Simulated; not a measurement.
# Sr2Mg6P5, PBE: a self-consistent calculation at fixed positions

Program: an electronic-structure code (development build), plane waves with its own PAW datasets. The cell is a known structure type with other elements put in, then strained and with its atoms displaced. It was generated, and needn't be a real material.

## Input

Lengths are in Å, energies in eV and positions fractional. Keys for the starting density, mixing and convergence are left out.

```yaml
crystal:
  lattice:
    - [-0.082317, 4.111297, -0.161031]
    - [4.196793, -0.082317, -0.062794]
    - [2.245258, 2.496656, -12.89477]
  atoms:
    - { symbol: Sr, position: [0.35861, 0.350077, 0.295252] }
    - { symbol: Sr, position: [0.644424, 0.666148, 0.702479] }
    - { symbol: Mg, position: [0.050864, 0.560297, 0.895396] }
    - { symbol: Mg, position: [0.539543, 0.0488, 0.900419] }
    - { symbol: Mg, position: [0.941709, 0.441985, 0.1077] }
    - { symbol: Mg, position: [0.44842, 0.943825, 0.106149] }
    - { symbol: Mg, position: [0.74824, 0.256033, 0.502752] }
    - { symbol: Mg, position: [0.261813, 0.750249, 0.499835] }
    - { symbol: P, position: [0.505136, 0.505222, 0.002572] }
    - { symbol: P, position: [0.097402, 0.111544, 0.789313] }
    - { symbol: P, position: [0.90193, 0.893423, 0.205159] }
    - { symbol: P, position: [0.189331, 0.199026, 0.605956] }
    - { symbol: P, position: [0.800168, 0.809058, 0.396843] }
kpoints:
  mp_grid: { grid: [5, 5, 2], shift: [0.5, 0.5, 0.0] }
magnetization:
  spin_polarized: false
scf:
  occupations: { method: fermi_dirac }
  lower_state_search: "off"
hamiltonian:
  pseudopotentials: { kind: paw }
  xc: pbe
basis:
  ecutwfc: 420
```

## Result

- Free energy: -22413.6262 eV per cell, -1724.1251 eV per atom (its zero depends on the PAW datasets)
- Energy extrapolated to zero smearing: -22413.5716 eV per cell
- Valence electrons: 105
- k-points at the start of the run: 26
- Spin: not polarised

Electrons near each atom are the smooth valence density's integral over a sphere (radii in Å: Sr 1.40, Mg 1.40, P 1.39). The spheres may overlap, only waves up to 11 Å⁻¹ are summed, and the values aren't ionic charges.

| Atom | Electrons |
|---|---|
| Sr 1 | 8.20 |
| Sr 2 | 8.21 |
| Mg 3 | 9.42 |
| Mg 4 | 9.41 |
| Mg 5 | 9.48 |
| Mg 6 | 9.50 |
| Mg 7 | 9.41 |
| Mg 8 | 9.44 |
| P 9 | 4.98 |
| P 10 | 4.81 |
| P 11 | 4.84 |
| P 12 | 4.82 |
| P 13 | 4.77 |

Long-wave Fourier components of the smooth valence density, as its integral over the cell times exp(-iG·r), in electrons:

| h k l | d, Å | Re | Im |
|---|---|---|---|
| 0 0 1 | 12.749 | 5.59 | -0.32 |
| 0 0 2 | 6.375 | 12.9 | -1.19 |
| 0 0 3 | 4.250 | -18.1 | 0.71 |
| 0 1 1 | 4.159 | -4.03 | 0.74 |
| 0 1 0 | 4.116 | -3.18 | 0.83 |
| 1 0 1 | 4.098 | -2.92 | 0.21 |
| 1 0 0 | 3.999 | -4.75 | 0.06 |
| 1 0 2 | 3.810 | 1.65 | 0.15 |
| 0 1 2 | 3.809 | 1.21 | 0.03 |
| 0 1 -1 | 3.713 | 2.88 | -0.08 |
| 1 0 -1 | 3.585 | 1.87 | -0.55 |
| 1 0 3 | 3.324 | -1.84 | -0.05 |
| 0 1 3 | 3.291 | -0.02 | -0.29 |
| 0 1 -2 | 3.189 | -0.90 | 0.16 |

This state isn't known to be the ground state.
